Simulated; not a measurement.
# Pd4Sc2, r2SCAN: a self-consistent calculation at fixed positions

Program: an electronic-structure code (development build), plane waves with its own PAW datasets. The cell is a known structure type with other elements put in, at an estimated volume. It was generated, and needn't be a real material.

## Input

Lengths are in Å, energies in eV and positions fractional. Keys for the starting density, mixing and convergence are left out.

```yaml
crystal:
  lattice:
    - [0.0, 3.94891911, 0.0]
    - [6.41289773, -1.97445956, 0.0]
    - [0.0, 0.0, -4.08768019]
  atoms:
    - { symbol: Pd, position: [0.2, 0.4, 0.5] }
    - { symbol: Pd, position: [0.8, 0.6, 0.5] }
    - { symbol: Sc, position: [0.36, 0.72, 0.0] }
    - { symbol: Sc, position: [0.64, 0.28, 0.0] }
    - { symbol: Pd, position: [0.5, 0.0, 0.5] }
    - { symbol: Pd, position: [0.0, 0.0, 0.0] }
kpoints:
  mp_grid: { grid: [5, 3, 5], shift: [0.0, 0.5, 0.5] }
magnetization:
  spin_polarized: false
scf:
  occupations: { method: fermi_dirac }
  lower_state_search: "off"
hamiltonian:
  pseudopotentials: { kind: paw }
  xc: r2scan
basis:
  ecutwfc: 500
```

## Result

- Free energy: -32227.9199 eV per cell, -5371.3200 eV per atom (its zero depends on the PAW datasets)
- Energy extrapolated to zero smearing: -32227.8882 eV per cell
- Valence electrons: 94
- k-points at the start of the run: 24
- Spin: not polarised

Electrons near each atom are the smooth valence density's integral over a sphere (radii in Å: Pd 1.40, Sc 1.40). The spheres may overlap, only waves up to 11 Å⁻¹ are summed, and the values aren't ionic charges.

| Atom | Electrons |
|---|---|
| Pd 1 | 17.61 |
| Pd 2 | 17.61 |
| Sc 3 | 9.58 |
| Sc 4 | 9.58 |
| Pd 5 | 17.35 |
| Pd 6 | 17.40 |

Long-wave Fourier components of the smooth valence density, as its integral over the cell times exp(-iG·r), in electrons:

| h k l | d, Å | Re | Im |
|---|---|---|---|
| 0 1 0 | 6.413 | 2.71 | 0.00 |
| 0 0 1 | 4.088 | -12.7 | 0.00 |
| 1 0 0 | 3.774 | -1.07 | 0.00 |
| 1 -1 0 | 3.774 | -1.07 | 0.00 |
| 0 1 1 | 3.447 | 18.2 | 0.00 |
| 0 1 -1 | 3.447 | 18.2 | 0.00 |
| 0 2 0 | 3.206 | 19.9 | 0.00 |
| 1 1 0 | 2.901 | -7.67 | 0.00 |
| 1 -2 0 | 2.901 | -7.67 | 0.00 |
| 1 0 1 | 2.773 | 7.61 | 0.00 |
| 1 0 -1 | 2.773 | 7.61 | 0.00 |
| 1 -1 1 | 2.773 | 7.61 | 0.00 |
| 1 -1 -1 | 2.773 | 7.61 | 0.00 |
| 0 2 1 | 2.523 | -16.1 | 0.00 |

This state isn't known to be the ground state.
